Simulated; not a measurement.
# Ag3PdAu2Mg2, PBE: a self-consistent calculation at fixed positions

Program: an electronic-structure code (development build), plane waves with its own PAW datasets. The cell is a crystal's, with a point defect. It was generated, and needn't be a real material.

## Input

Lengths are in Å, energies in eV and positions fractional. Keys for the starting density, mixing and convergence are left out.

```yaml
crystal:
  lattice:
    - [-3.144489, 0.040508, 3.284368]
    - [3.189791, 0.08731, 3.32967]
    - [0.046803, 6.625823, 0.127818]
  atoms:
    - { symbol: Ag, position: [0.994304, 0.422832, 0.244584] }
    - { symbol: Ag, position: [0.552776, 0.013231, 0.739201] }
    - { symbol: Ag, position: [0.998383, 0.512964, 0.81518] }
    - { symbol: Pd, position: [0.498368, 0.026068, 0.230874] }
    - { symbol: Au, position: [0.929772, 0.001088, 0.96506] }
    - { symbol: Au, position: [0.455013, 0.512056, 0.51656] }
    - { symbol: Mg, position: [0.009927, 0.064061, 0.510738] }
    - { symbol: Mg, position: [0.463681, 0.534148, 0.988357] }
kpoints:
  mp_grid: { grid: [4, 4, 3], shift: [0.5, 0.0, 0.5] }
magnetization:
  spin_polarized: false
scf:
  occupations: { method: fermi_dirac }
  lower_state_search: "off"
hamiltonian:
  pseudopotentials: { kind: paw }
  xc: pbe
basis:
  ecutwfc: 420
```

## Result

- Free energy: -59890.4191 eV per cell, -7486.3024 eV per atom (its zero depends on the PAW datasets)
- Energy extrapolated to zero smearing: -59890.3796 eV per cell
- Valence electrons: 133
- k-points at the start of the run: 24
- Spin: not polarised

Electrons near each atom are the smooth valence density's integral over a sphere (radii in Å: Ag 1.40, Pd 1.40, Au 1.40, Mg 1.40). The spheres may overlap, only waves up to 11 Å⁻¹ are summed, and the values aren't ionic charges.

| Atom | Electrons |
|---|---|
| Ag 1 | 18.16 |
| Ag 2 | 18.42 |
| Ag 3 | 18.37 |
| Pd 4 | 17.23 |
| Au 5 | 18.21 |
| Au 6 | 17.82 |
| Mg 7 | 9.11 |
| Mg 8 | 9.16 |

Long-wave Fourier components of the smooth valence density, as its integral over the cell times exp(-iG·r), in electrons:

| h k l | d, Å | Re | Im |
|---|---|---|---|
| 0 0 1 | 6.622 | 7.94 | 6.33 |
| 0 1 0 | 4.604 | 0.26 | -10.3 |
| 1 0 0 | 4.542 | 1.07 | 5.51 |
| 0 1 1 | 3.848 | -1.82 | 5.86 |
| 1 0 1 | 3.775 | 10.5 | 8.00 |
| 1 0 -1 | 3.717 | 20.7 | 8.08 |
| 0 1 -1 | 3.716 | 15.7 | 1.45 |
| 0 0 2 | 3.311 | -9.69 | 7.01 |
| 1 1 0 | 3.305 | -11.9 | 6.36 |
| 1 -1 0 | 3.167 | -13.6 | 20.8 |
| 1 1 1 | 3.004 | -17.8 | 9.51 |
| 1 1 -1 | 2.913 | 5.18 | 1.92 |
| 1 -1 -1 | 2.873 | -6.12 | -2.50 |
| 1 -1 1 | 2.841 | -7.01 | 3.97 |

This state isn't known to be the ground state.
